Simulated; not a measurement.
# Mn6Cl12, PBE: a self-consistent calculation at fixed positions

Program: an electronic-structure code (development build), plane waves with its own PAW datasets. The cell is a slab in vacuum. It was generated, and needn't be a real material.

## Input

Lengths are in Å, energies in eV and positions fractional. Keys for the starting density, mixing and convergence are left out.

```yaml
crystal:
  lattice:
    - [3.628705, 0.0, 0.0]
    - [-1.762873, 3.113607, 0.0]
    - [0.0, 0.0, 43.553175]
  atoms:
    - { symbol: Mn, position: [0.838173, 0.184017, 0.065687] }
    - { symbol: Mn, position: [0.527211, 0.574054, 0.197923] }
    - { symbol: Mn, position: [0.209315, 0.985916, 0.328502] }
    - { symbol: Mn, position: [0.905304, 0.349266, 0.460761] }
    - { symbol: Mn, position: [0.581828, 0.7448, 0.592395] }
    - { symbol: Mn, position: [0.228766, 0.110703, 0.724108] }
    - { symbol: Cl, position: [0.183667, 0.874139, 0.033444] }
    - { symbol: Cl, position: [0.81806, 0.199057, 0.1661] }
    - { symbol: Cl, position: [0.521691, 0.624691, 0.296044] }
    - { symbol: Cl, position: [0.220851, 0.990518, 0.428724] }
    - { symbol: Cl, position: [0.894173, 0.393084, 0.560211] }
    - { symbol: Cl, position: [0.534334, 0.769755, 0.691084] }
    - { symbol: Cl, position: [0.519008, 0.54868, 0.098434] }
    - { symbol: Cl, position: [0.187592, 0.932963, 0.232536] }
    - { symbol: Cl, position: [0.895401, 0.319837, 0.35958] }
    - { symbol: Cl, position: [0.561053, 0.665555, 0.495457] }
    - { symbol: Cl, position: [0.209664, 0.07519, 0.626652] }
    - { symbol: Cl, position: [0.871694, 0.429349, 0.75782] }
kpoints:
  mp_grid: { grid: [6, 6, 1], shift: [0.0, 0.0, 0.0] }
magnetization:
  spin_polarized: false
scf:
  occupations: { method: fermi_dirac }
  lower_state_search: "off"
hamiltonian:
  pseudopotentials: { kind: paw }
  xc: pbe
basis:
  ecutwfc: 420
```

## Result

- Free energy: -36351.3752 eV per cell, -2019.5208 eV per atom (its zero depends on the PAW datasets)
- Energy extrapolated to zero smearing: -36350.7377 eV per cell
- Valence electrons: 174
- k-points at the start of the run: 20
- Spin: not polarised

Electrons near each atom are the smooth valence density's integral over a sphere (radii in Å: Mn 1.40, Cl 1.28). The spheres may overlap, only waves up to 11 Å⁻¹ are summed, and the values aren't ionic charges.

| Atom | Electrons |
|---|---|
| Mn 1 | 14.12 |
| Mn 2 | 14.09 |
| Mn 3 | 14.17 |
| Mn 4 | 14.07 |
| Mn 5 | 14.08 |
| Mn 6 | 14.06 |
| Cl 7 | 6.18 |
| Cl 8 | 6.19 |
| Cl 9 | 6.18 |
| Cl 10 | 6.18 |
| Cl 11 | 6.18 |
| Cl 12 | 6.17 |
| Cl 13 | 6.18 |
| Cl 14 | 6.16 |
| Cl 15 | 6.20 |
| Cl 16 | 6.16 |
| Cl 17 | 6.17 |
| Cl 18 | 6.16 |

Long-wave Fourier components of the smooth valence density, as its integral over the cell times exp(-iG·r), in electrons:

| h k l | d, Å | Re | Im |
|---|---|---|---|
| 0 0 1 | 43.553 | -34.5 | -26.8 |
| 0 0 2 | 21.777 | -9.56 | -35.0 |
| 0 0 3 | 14.518 | 10.4 | -21.9 |
| 0 0 4 | 10.888 | 10.9 | -6.42 |
| 0 0 5 | 8.711 | -4.56 | -1.39 |
| 0 0 6 | 7.259 | -14.4 | -15.1 |
| 0 0 7 | 6.222 | -6.16 | -60.8 |
| 0 0 8 | 5.444 | -34.0 | 51.5 |
| 0 0 9 | 4.839 | -4.72 | 2.63 |
| 0 0 10 | 4.355 | 1.92 | 0.51 |
| 0 0 11 | 3.959 | 2.31 | 5.18 |
| 0 0 12 | 3.629 | 0.74 | 4.26 |
| 0 0 13 | 3.350 | -3.53 | 2.41 |
| 1 0 0 | 3.158 | -1.17 | 0.90 |

This state isn't known to be the ground state.
